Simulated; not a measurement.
# K3Nb3O9, r2SCAN: a self-consistent calculation at fixed positions

Program: an electronic-structure code (development build), plane waves with its own PAW datasets. The cell is a slab in vacuum. It was generated, and needn't be a real material.

## Input

Lengths are in Å, energies in eV and positions fractional. Keys for the starting density, mixing and convergence are left out.

```yaml
crystal:
  lattice:
    - [5.36702, 0.0, 0.0]
    - [0.047073, -3.89056, 0.0]
    - [0.0, 0.0, 16.249618]
  atoms:
    - { symbol: K, position: [0.207295, 0.989857, 0.05548] }
    - { symbol: K, position: [0.648295, 0.141184, 0.214559] }
    - { symbol: K, position: [0.11817, 0.177263, 0.390409] }
    - { symbol: Nb, position: [0.702296, 0.505068, 0.049386] }
    - { symbol: Nb, position: [0.182304, 0.624286, 0.209215] }
    - { symbol: Nb, position: [0.609382, 0.61673, 0.397889] }
    - { symbol: O, position: [0.710709, 0.008977, 0.034265] }
    - { symbol: O, position: [0.162019, 0.094698, 0.221356] }
    - { symbol: O, position: [0.610697, 0.178614, 0.377772] }
    - { symbol: O, position: [0.94988, 0.569291, 0.124308] }
    - { symbol: O, position: [0.400371, 0.637726, 0.29614] }
    - { symbol: O, position: [0.840107, 0.747977, 0.474184] }
    - { symbol: O, position: [0.477117, 0.58367, 0.133882] }
    - { symbol: O, position: [0.895909, 0.662384, 0.290263] }
    - { symbol: O, position: [0.369737, 0.740143, 0.463534] }
kpoints:
  mp_grid: { grid: [4, 5, 1], shift: [0.0, 0.0, 0.0] }
magnetization:
  spin_polarized: false
scf:
  occupations: { method: fermi_dirac, width: 0.0345 }
  lower_state_search: "off"
hamiltonian:
  pseudopotentials: { kind: paw }
  xc: r2scan
basis:
  ecutwfc: 500
```

## Result

- Free energy: -23440.1855 eV per cell, -1562.6790 eV per atom (its zero depends on the PAW datasets)
- Energy extrapolated to zero smearing: -23440.1624 eV per cell
- Valence electrons: 120
- k-points at the start of the run: 11
- Spin: not polarised

Electrons near each atom are the smooth valence density's integral over a sphere (radii in Å: K 1.40, Nb 1.40, O 0.95). The spheres may overlap, only waves up to 11 Å⁻¹ are summed, and the values aren't ionic charges.

| Atom | Electrons |
|---|---|
| K 1 | 8.02 |
| K 2 | 8.06 |
| K 3 | 7.96 |
| Nb 4 | 12.33 |
| Nb 5 | 12.64 |
| Nb 6 | 13.10 |
| O 7 | 5.80 |
| O 8 | 5.86 |
| O 9 | 5.89 |
| O 10 | 5.95 |
| O 11 | 5.87 |
| O 12 | 5.59 |
| O 13 | 5.88 |
| O 14 | 5.67 |
| O 15 | 5.73 |

Long-wave Fourier components of the smooth valence density, as its integral over the cell times exp(-iG·r), in electrons:

| h k l | d, Å | Re | Im |
|---|---|---|---|
| 0 0 1 | 16.250 | 4.08 | -74.4 |
| 0 0 2 | 8.125 | 3.10 | -1.99 |
| 0 0 3 | 5.417 | 0.76 | -25.6 |
| 1 0 0 | 5.367 | -7.52 | 6.89 |
| 1 0 1 | 5.096 | 2.09 | 5.15 |
| 1 0 -1 | 5.096 | 6.61 | -0.50 |
| 1 0 2 | 4.478 | -9.15 | 8.17 |
| 1 0 -2 | 4.478 | -2.18 | 22.4 |
| 0 0 4 | 4.062 | 3.21 | 3.63 |
| 0 1 0 | 3.891 | -11.4 | 17.3 |
| 1 0 3 | 3.812 | 8.03 | 19.5 |
| 1 0 -3 | 3.812 | -18.5 | 1.89 |
| 0 1 1 | 3.784 | 8.29 | 4.34 |
| 0 1 -1 | 3.784 | -8.10 | -15.3 |

This state isn't known to be the ground state.
